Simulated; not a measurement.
# Sn4O4, r2SCAN: a self-consistent calculation at fixed positions

Program: an electronic-structure code (development build), plane waves with its own PAW datasets. The cell matches entry 1100020 of the Crystallography Open Database, at 1.037 times its volume per atom.

## Input

Lengths are in Å, energies in eV and positions fractional. Keys for the starting density, mixing and convergence are left out.

```yaml
crystal:
  lattice:
    - [2.53077852, 2.89521062, 0.0]
    - [2.53077852, -2.89521062, 0.0]
    - [0.0, 0.0, -11.25690284]
  atoms:
    - { symbol: Sn, position: [0.0, 0.0, 0.0] }
    - { symbol: Sn, position: [0.0, 0.0, 0.5] }
    - { symbol: Sn, position: [0.441, 0.559, 0.746] }
    - { symbol: Sn, position: [0.559, 0.441, 0.246] }
    - { symbol: O, position: [0.43, 0.93, 0.62] }
    - { symbol: O, position: [0.57, 0.07, 0.12] }
    - { symbol: O, position: [0.07, 0.57, 0.62] }
    - { symbol: O, position: [0.93, 0.43, 0.12] }
kpoints:
  mp_grid: { grid: [5, 5, 2], shift: [0.5, 0.5, 0.0] }
magnetization:
  spin_polarized: false
scf:
  occupations: { method: fermi_dirac }
  lower_state_search: "off"
hamiltonian:
  pseudopotentials: { kind: paw }
  xc: r2scan
basis:
  ecutwfc: 500
```

## Result

- Free energy: -26421.3503 eV per cell, -3302.6688 eV per atom (its zero depends on the PAW datasets)
- Energy extrapolated to zero smearing: -26421.3203 eV per cell
- Valence electrons: 80
- k-points at the start of the run: 18
- Spin: not polarised

Electrons near each atom are the smooth valence density's integral over a sphere (radii in Å: Sn 1.40, O 0.95). The spheres may overlap, only waves up to 11 Å⁻¹ are summed, and the values aren't ionic charges.

| Atom | Electrons |
|---|---|
| Sn 1 | 12.06 |
| Sn 2 | 12.06 |
| Sn 3 | 12.30 |
| Sn 4 | 12.30 |
| O 5 | 5.69 |
| O 6 | 5.69 |
| O 7 | 5.69 |
| O 8 | 5.69 |

Long-wave Fourier components of the smooth valence density, as its integral over the cell times exp(-iG·r), in electrons:

| h k l | d, Å | Re | Im |
|---|---|---|---|
| 0 0 2 | 5.628 | 1.41 | -23.3 |
| 0 1 0 | 3.811 | 1.25 | 0.00 |
| 1 0 0 | 3.811 | 1.25 | 0.00 |
| 0 1 1 | 3.610 | -12.3 | -6.15 |
| 0 1 -1 | 3.610 | 12.3 | -6.15 |
| 1 0 1 | 3.610 | 12.3 | 6.15 |
| 1 0 -1 | 3.610 | -12.3 | 6.15 |
| 0 1 2 | 3.156 | 32.7 | 0.80 |
| 0 1 -2 | 3.156 | 32.7 | -0.80 |
| 1 0 2 | 3.156 | 32.7 | 0.80 |
| 1 0 -2 | 3.156 | 32.7 | -0.80 |
| 1 -1 0 | 2.895 | 9.83 | 0.00 |
| 0 0 4 | 2.814 | 13.1 | -0.67 |
| 1 -1 1 | 2.804 | -10.3 | -0.32 |

This state isn't known to be the ground state.
